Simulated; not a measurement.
# TlNiF4, PBEsol: a self-consistent calculation at fixed positions

Program: an electronic-structure code (development build), plane waves with its own PAW datasets. The cell is a known structure type with other elements put in, at an estimated volume. It was generated, and needn't be a real material.

## Input

Lengths are in Å, energies in eV and positions fractional. Keys for the starting density, mixing and convergence are left out.

```yaml
crystal:
  lattice:
    - [3.52866106, 0.0, 0.0]
    - [0.0, 3.52866106, 0.0]
    - [0.0, 0.0, 6.2122393]
  atoms:
    - { symbol: Tl, position: [0.0, 0.0, 0.0] }
    - { symbol: Ni, position: [0.5, 0.5, 0.5] }
    - { symbol: F, position: [0.5, 0.0, 0.5] }
    - { symbol: F, position: [0.0, 0.5, 0.5] }
    - { symbol: F, position: [0.5, 0.5, 0.21] }
    - { symbol: F, position: [0.5, 0.5, 0.79] }
kpoints:
  mp_grid: { grid: [5, 5, 3], shift: [0.0, 0.0, 0.0] }
magnetization:
  spin_polarized: false
scf:
  occupations: { method: gaussian, width: 0.1567 }
  lower_state_search: "off"
hamiltonian:
  pseudopotentials: { kind: paw }
  xc: pbesol
basis:
  ecutwfc: 420
```

## Result

- Free energy: -20300.7309 eV per cell, -3383.4552 eV per atom (its zero depends on the PAW datasets)
- Energy extrapolated to zero smearing: -20300.7187 eV per cell
- Valence electrons: 59
- k-points at the start of the run: 12
- Spin: not polarised

Electrons near each atom are the smooth valence density's integral over a sphere (radii in Å: Tl 1.40, Ni 1.38, F 0.96). The spheres may overlap, only waves up to 11 Å⁻¹ are summed, and the values aren't ionic charges.

| Atom | Electrons |
|---|---|
| Tl 1 | 11.09 |
| Ni 2 | 19.97 |
| F 3 | 6.81 |
| F 4 | 6.81 |
| F 5 | 6.68 |
| F 6 | 6.68 |

Long-wave Fourier components of the smooth valence density, as its integral over the cell times exp(-iG·r), in electrons:

| h k l | d, Å | Re | Im |
|---|---|---|---|
| 0 0 1 | 6.212 | -15.5 | 0.00 |
| 0 1 0 | 3.529 | -17.9 | 0.00 |
| 1 0 0 | 3.529 | -17.9 | 0.00 |
| 0 0 2 | 3.106 | 22.0 | 0.00 |
| 0 1 1 | 3.068 | 17.8 | 0.00 |
| 0 1 -1 | 3.068 | 17.8 | 0.00 |
| 1 0 1 | 3.068 | 17.8 | 0.00 |
| 1 0 -1 | 3.068 | 17.8 | 0.00 |
| 1 1 0 | 2.495 | 17.6 | 0.00 |
| 1 -1 0 | 2.495 | 17.6 | 0.00 |
| 0 1 2 | 2.332 | 1.50 | 0.00 |
| 0 1 -2 | 2.332 | 1.50 | 0.00 |
| 1 0 2 | 2.332 | 1.50 | 0.00 |
| 1 0 -2 | 2.332 | 1.50 | 0.00 |

This state isn't known to be the ground state.
